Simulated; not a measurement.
# V14Te14, r2SCAN: a self-consistent calculation at fixed positions

Program: an electronic-structure code (development build), plane waves with its own PAW datasets. The cell is a slab in vacuum. It was generated, and needn't be a real material.

## Input

Lengths are in Å, energies in eV and positions fractional. Keys for the starting density, mixing and convergence are left out.

```yaml
crystal:
  lattice:
    - [7.329545, 0.0, 0.0]
    - [-1.170235, 3.835601, 0.0]
    - [0.0, 0.0, 37.83796793]
  atoms:
    - { symbol: V, position: [0.881261, 0.216238, 0.26332896] }
    - { symbol: V, position: [0.660798, 0.61195, 0.34362764] }
    - { symbol: V, position: [0.427664, 0.99043, 0.42451633] }
    - { symbol: V, position: [0.204451, 0.369222, 0.50288348] }
    - { symbol: V, position: [0.991294, 0.777647, 0.58326769] }
    - { symbol: V, position: [0.767464, 0.175874, 0.66100597] }
    - { symbol: V, position: [0.551918, 0.563262, 0.74184283] }
    - { symbol: V, position: [0.487704, 0.014716, 0.22464209] }
    - { symbol: V, position: [0.269056, 0.404136, 0.30304552] }
    - { symbol: V, position: [0.046468, 0.823607, 0.3843523] }
    - { symbol: V, position: [0.820301, 0.200885, 0.46152995] }
    - { symbol: V, position: [0.598925, 0.584993, 0.54231412] }
    - { symbol: V, position: [0.383584, 0.984356, 0.62291774] }
    - { symbol: V, position: [0.151077, 0.382519, 0.70186452] }
    - { symbol: Te, position: [0.231509, 0.380511, 0.23110617] }
    - { symbol: Te, position: [0.997944, 0.771302, 0.31053324] }
    - { symbol: Te, position: [0.7774, 0.166574, 0.39134678] }
    - { symbol: Te, position: [0.55442, 0.556383, 0.47041018] }
    - { symbol: Te, position: [0.328707, 0.945225, 0.55038061] }
    - { symbol: Te, position: [0.113739, 0.339392, 0.62813358] }
    - { symbol: Te, position: [0.889832, 0.736903, 0.70861885] }
    - { symbol: Te, position: [0.539374, 0.036374, 0.29784177] }
    - { symbol: Te, position: [0.313333, 0.438271, 0.37702439] }
    - { symbol: Te, position: [0.093894, 0.81897, 0.45807029] }
    - { symbol: Te, position: [0.86812, 0.207946, 0.53587163] }
    - { symbol: Te, position: [0.639957, 0.609317, 0.61511126] }
    - { symbol: Te, position: [0.415769, 0.001826, 0.69508428] }
    - { symbol: Te, position: [0.197054, 0.389254, 0.77535792] }
kpoints:
  mp_grid: { grid: [3, 5, 1], shift: [0.5, 0.5, 0.0] }
magnetization:
  spin_polarized: false
scf:
  occupations: { method: fermi_dirac }
  lower_state_search: "off"
hamiltonian:
  pseudopotentials: { kind: paw }
  xc: r2scan
efield:
  axis: 3
  dipole_correction: true
basis:
  ecutwfc: 500
```

## Result

- Free energy: -138760.4823 eV per cell, -4955.7315 eV per atom (its zero depends on the PAW datasets)
- Energy extrapolated to zero smearing: -138759.4675 eV per cell
- Valence electrons: 406
- k-points at the start of the run: 8
- Spin: not polarised

Electrons near each atom are the smooth valence density's integral over a sphere (radii in Å: V 1.40, Te 1.40). The spheres may overlap, only waves up to 11 Å⁻¹ are summed, and the values aren't ionic charges.

| Atom | Electrons |
|---|---|
| V 1 | 11.82 |
| V 2 | 12.05 |
| V 3 | 12.06 |
| V 4 | 12.08 |
| V 5 | 12.06 |
| V 6 | 12.00 |
| V 7 | 11.77 |
| V 8 | 11.76 |
| V 9 | 12.04 |
| V 10 | 12.04 |
| V 11 | 12.08 |
| V 12 | 12.06 |
| V 13 | 12.11 |
| V 14 | 12.05 |
| Te 15 | 14.23 |
| Te 16 | 14.29 |
| Te 17 | 14.31 |
| Te 18 | 14.31 |
| Te 19 | 14.31 |
| Te 20 | 14.31 |
| Te 21 | 14.26 |
| Te 22 | 14.29 |
| Te 23 | 14.30 |
| Te 24 | 14.33 |
| Te 25 | 14.30 |
| Te 26 | 14.32 |
| Te 27 | 14.27 |
| Te 28 | 14.03 |

Long-wave Fourier components of the smooth valence density, as the integral over the cell of the density times exp(-iG·r), in electrons:

| h k l | d, Å | Re | Im |
|---|---|---|---|
| 0 0 1 | 37.838 | -226 | -8.34 |
| 0 0 2 | 18.919 | -38.1 | -3.57 |
| 0 0 3 | 12.613 | 58.3 | 8.29 |
| 0 0 4 | 9.460 | 31.5 | 5.92 |
| 0 0 5 | 7.568 | -19.6 | -7.49 |
| 1 0 0 | 7.011 | -5.78 | -23.2 |
| 1 0 1 | 6.893 | 0.33 | 1.91 |
| 1 0 -1 | 6.893 | -3.02 | -7.86 |
| 1 0 2 | 6.574 | 5.30 | 24.5 |
| 1 0 -2 | 6.574 | 6.48 | 16.2 |
| 0 0 6 | 6.306 | -20.9 | -5.88 |
| 1 0 3 | 6.128 | 3.00 | 6.34 |
| 1 0 -3 | 6.128 | 2.82 | 14.5 |
| 1 0 4 | 5.632 | -4.42 | -21.5 |

This state isn't known to be the ground state.
